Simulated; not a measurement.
# Si2ThOs2, PBE: a self-consistent calculation at fixed positions

Program: an electronic-structure code (development build), plane waves with its own PAW datasets. The cell is a known structure type with other elements put in, at an estimated volume. It was generated, and needn't be a real material.

## Input

Lengths are in Å, energies in eV and positions fractional. Keys for the starting density, mixing and convergence are left out.

```yaml
crystal:
  lattice:
    - [0.0, 4.27303446, 0.0]
    - [4.27303446, 0.0, 0.0]
    - [2.13651723, 2.13651723, -5.00169125]
  atoms:
    - { symbol: Si, position: [0.375, 0.375, 0.25] }
    - { symbol: Si, position: [0.625, 0.625, 0.75] }
    - { symbol: Th, position: [0.0, 0.0, 0.0] }
    - { symbol: Os, position: [0.75, 0.25, 0.5], spin: 2, spin_axis: [0.17538, 0.68031, -0.71163] }
    - { symbol: Os, position: [0.25, 0.75, 0.5], spin: 2, spin_axis: [-0.81803, 0.24467, -0.52055] }
kpoints:
  mp_grid: { grid: [5, 5, 4], shift: [0.5, 0.5, 0.5] }
magnetization:
  noncollinear: true
  spin_orbit: false
scf:
  occupations: { method: fermi_dirac }
hamiltonian:
  pseudopotentials: { kind: paw }
  xc: pbe
basis:
  ecutwfc: 420
```

## Result

- Free energy: -37278.0570 eV per cell, -7455.6114 eV per atom (its zero depends on the PAW datasets)
- Energy extrapolated to zero smearing: -37278.0074 eV per cell
- Valence electrons: 52
- k-points at the start of the run: 30
- Spin: spinor wavefunctions, with every site's spin moment under 0.01 μB

Electrons near each atom are the smooth valence density's integral over a sphere (radii in Å: Si 1.40, Th 1.40, Os 1.40). The spheres may overlap, only waves up to 11 Å⁻¹ are summed, and the values aren't ionic charges.

| Atom | Electrons |
|---|---|
| Si 1 | 3.86 |
| Si 2 | 3.86 |
| Th 3 | 8.50 |
| Os 4 | 14.96 |
| Os 5 | 14.96 |

Long-wave Fourier components of the smooth valence density, as its integral over the cell times exp(-iG·r), in electrons:

| h k l | d, Å | Re | Im |
|---|---|---|---|
| 0 0 1 | 5.002 | -18.2 | 0.00 |
| 0 1 0 | 3.929 | 3.24 | 0.00 |
| 0 1 1 | 3.929 | 3.24 | 0.00 |
| 1 0 0 | 3.929 | 3.24 | 0.00 |
| 1 0 1 | 3.929 | 3.24 | 0.00 |
| 1 1 1 | 3.022 | -12.3 | 0.00 |
| 1 -1 0 | 3.022 | -12.3 | 0.00 |
| 0 1 2 | 2.629 | 3.74 | 0.00 |
| 0 1 -1 | 2.629 | 3.74 | 0.00 |
| 1 0 2 | 2.629 | 3.74 | 0.00 |
| 1 0 -1 | 2.629 | 3.74 | 0.00 |
| 1 1 0 | 2.586 | 17.9 | 0.00 |
| 1 1 2 | 2.586 | 17.9 | 0.00 |
| 1 -1 1 | 2.586 | 17.9 | 0.00 |

This state isn't known to be the ground state.
